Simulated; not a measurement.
# P2Ir2Tl, PBE0 with spin-orbit coupling: a self-consistent calculation at fixed positions

Program: an electronic-structure code (development build), plane waves with its own PAW datasets. The cell is a known structure type with other elements put in, at an estimated volume. It was generated, and needn't be a real material.

## Input

Lengths are in Å, energies in eV and positions fractional. Keys for the starting density, mixing and convergence are left out.

```yaml
crystal:
  lattice:
    - [0.0, 3.82118, 0.0]
    - [3.82118, 0.0, 0.0]
    - [1.91059, 1.91059, -6.087161]
  atoms:
    - { symbol: P, position: [0.3523, 0.3523, 0.2954] }
    - { symbol: P, position: [0.6477, 0.6477, 0.7046] }
    - { symbol: Ir, position: [0.75, 0.25, 0.5] }
    - { symbol: Ir, position: [0.25, 0.75, 0.5] }
    - { symbol: Tl, position: [0.0, 0.0, 0.0] }
kpoints:
  mp_grid: { grid: [3, 3, 2], shift: [0, 0, 0] }
magnetization:
  noncollinear: true
  spin_orbit: true
scf:
  occupations: { method: cold, width: 0.032 }
hamiltonian:
  pseudopotentials: { kind: paw_fr }
  xc: pbe0
basis:
  ecutwfc: 420
```

## Result

The hybrid ran on the mesh above. Its free energy and density were then corrected to a 5×5×3 mesh, by adding the change that a PBE run showed between the two meshes.

- Free energy: -36856.6708 eV per cell, -7371.3342 eV per atom (its zero depends on the PAW datasets)
- Valence electrons: 57
- k-points at the start of the run: 8
- Spin: spinor wavefunctions, with every site's spin moment under 0.01 μB

Electrons near each atom are the smooth valence density's integral over a sphere (radii in Å: P 1.39, Ir 1.40, Tl 1.40). The spheres may overlap, only waves up to 11 Å⁻¹ are summed, and the values aren't ionic charges.

| Atom | Electrons |
|---|---|
| P 1 | 5.42 |
| P 2 | 5.42 |
| Ir 3 | 16.64 |
| Ir 4 | 16.64 |
| Tl 5 | 11.21 |

Long-wave Fourier components of the smooth valence density, as its integral over the cell times exp(-iG·r), in electrons:

| h k l | d, Å | Re | Im |
|---|---|---|---|
| 0 0 1 | 6.087 | -20.8 | 0.00 |
| 0 1 0 | 3.646 | 5.27 | 0.00 |
| 0 1 1 | 3.646 | 5.27 | 0.00 |
| 1 0 0 | 3.646 | 5.27 | 0.00 |
| 1 0 1 | 3.646 | 5.27 | 0.00 |
| 0 0 2 | 3.044 | 24.1 | 0.00 |
| 0 1 2 | 2.782 | 9.05 | 0.00 |
| 0 1 -1 | 2.782 | 9.05 | 0.00 |
| 1 0 2 | 2.782 | 9.05 | 0.00 |
| 1 0 -1 | 2.782 | 9.05 | 0.00 |
| 1 1 1 | 2.702 | -8.95 | 0.00 |
| 1 -1 0 | 2.702 | -8.96 | 0.00 |
| 1 1 0 | 2.470 | 20.8 | 0.00 |
| 1 1 2 | 2.470 | 20.8 | 0.00 |

A later search on this cell and these settings reached a state 4.2 meV per atom lower, so the state above isn't the ground state.
